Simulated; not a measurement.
# BePdAu3Tb3, a composed functional +U: a self-consistent calculation at fixed positions

Program: an electronic-structure code (development build), plane waves with its own PAW datasets. The cell is a stack of two films. It was generated, and needn't be a real material.

## Input

Lengths are in Å, energies in eV and positions fractional. Keys for the starting density, mixing and convergence are left out.

```yaml
crystal:
  lattice:
    - [3.285083, -0.012174, -0.065618]
    - [-0.012093, 3.315018, -0.012179]
    - [-0.340161, -0.063558, 16.953767]
  atoms:
    - { symbol: Be, position: [0.507324, 0.448004, 0.098502] }
    - { symbol: Pd, position: [0.985911, 0.96046, 0.033029] }
    - { symbol: Au, position: [0.124024, 0.484468, 0.368748] }
    - { symbol: Au, position: [0.132441, 0.529535, 0.644247] }
    - { symbol: Au, position: [0.090286, 0.529665, 0.915894] }
    - { symbol: Tb, position: [0.598499, 0.02147, 0.228827] }
    - { symbol: Tb, position: [0.574742, 0.022521, 0.506516] }
    - { symbol: Tb, position: [0.601311, 0.985805, 0.772092] }
kpoints:
  mp_grid: { grid: [6, 5, 1], shift: [0.5, 0.0, 0.5] }
magnetization:
  spin_polarized: false
scf:
  occupations: { method: fermi_dirac }
hamiltonian:
  pseudopotentials: { kind: paw }
  xc: { exchange: { slater: 0.14, rpw86: 0.86 }, correlation: lyp }
  hubbard:
    projectors: all-electron-ortho-atomic
    sites:
      - { species: Pd, l: d, u_eff: 3.94 }
      - { species: Tb, l: f, u_eff: 3.38 }
basis:
  ecutwfc: 420
```

## Result

- Free energy: -76365.5953 eV per cell, -9545.6994 eV per atom (its zero depends on the PAW datasets)
- Energy extrapolated to zero smearing: -76365.3581 eV per cell
- Valence electrons: 134
- k-points at the start of the run: 15
- Spin: not polarised

Electrons near each atom are the smooth valence density's integral over a sphere (radii in Å: Be 1.31, Pd 1.40, Au 1.40, Tb 1.40). The spheres may overlap, only waves up to 11 Å⁻¹ are summed, and the values aren't ionic charges.

| Atom | Electrons |
|---|---|
| Be 1 | 1.60 |
| Pd 2 | 17.34 |
| Au 3 | 17.79 |
| Au 4 | 17.84 |
| Au 5 | 17.82 |
| Tb 6 | 16.85 |
| Tb 7 | 16.82 |
| Tb 8 | 16.81 |

Eigenvalues of the Hubbard occupation matrices (for one spin):

- Pd 2 4d: 0.95 0.96 0.97 0.97 0.97
- Tb 6 4f: 0.01 0.03 0.19 1.00 1.00 1.00 1.00
- Tb 7 4f: 0.01 0.02 0.23 1.00 1.00 1.00 1.00
- Tb 8 4f: 0.01 0.02 0.22 1.00 1.00 1.00 1.00

Long-wave Fourier components of the smooth valence density, as its integral over the cell times exp(-iG·r), in electrons:

| h k l | d, Å | Re | Im |
|---|---|---|---|
| 0 0 1 | 16.943 | -2.67 | 6.38 |
| 0 0 2 | 8.472 | 2.91 | 6.25 |
| 0 0 3 | 5.648 | 11.5 | 4.49 |
| 0 0 4 | 4.236 | 12.1 | 3.37 |
| 0 0 5 | 3.389 | 7.27 | -4.41 |
| 0 1 0 | 3.315 | 10.6 | 4.03 |
| 1 0 0 | 3.283 | 8.98 | -3.86 |
| 0 1 -1 | 3.258 | 14.0 | 14.2 |
| 0 1 1 | 3.248 | 1.89 | -2.41 |
| 1 0 -1 | 3.248 | 13.5 | 0.45 |
| 1 0 1 | 3.199 | 21.5 | 6.37 |
| 1 0 -2 | 3.103 | 14.9 | -13.5 |
| 0 1 -2 | 3.095 | -3.98 | 17.9 |
| 0 1 2 | 3.079 | -0.85 | -13.5 |

This state isn't known to be the ground state.
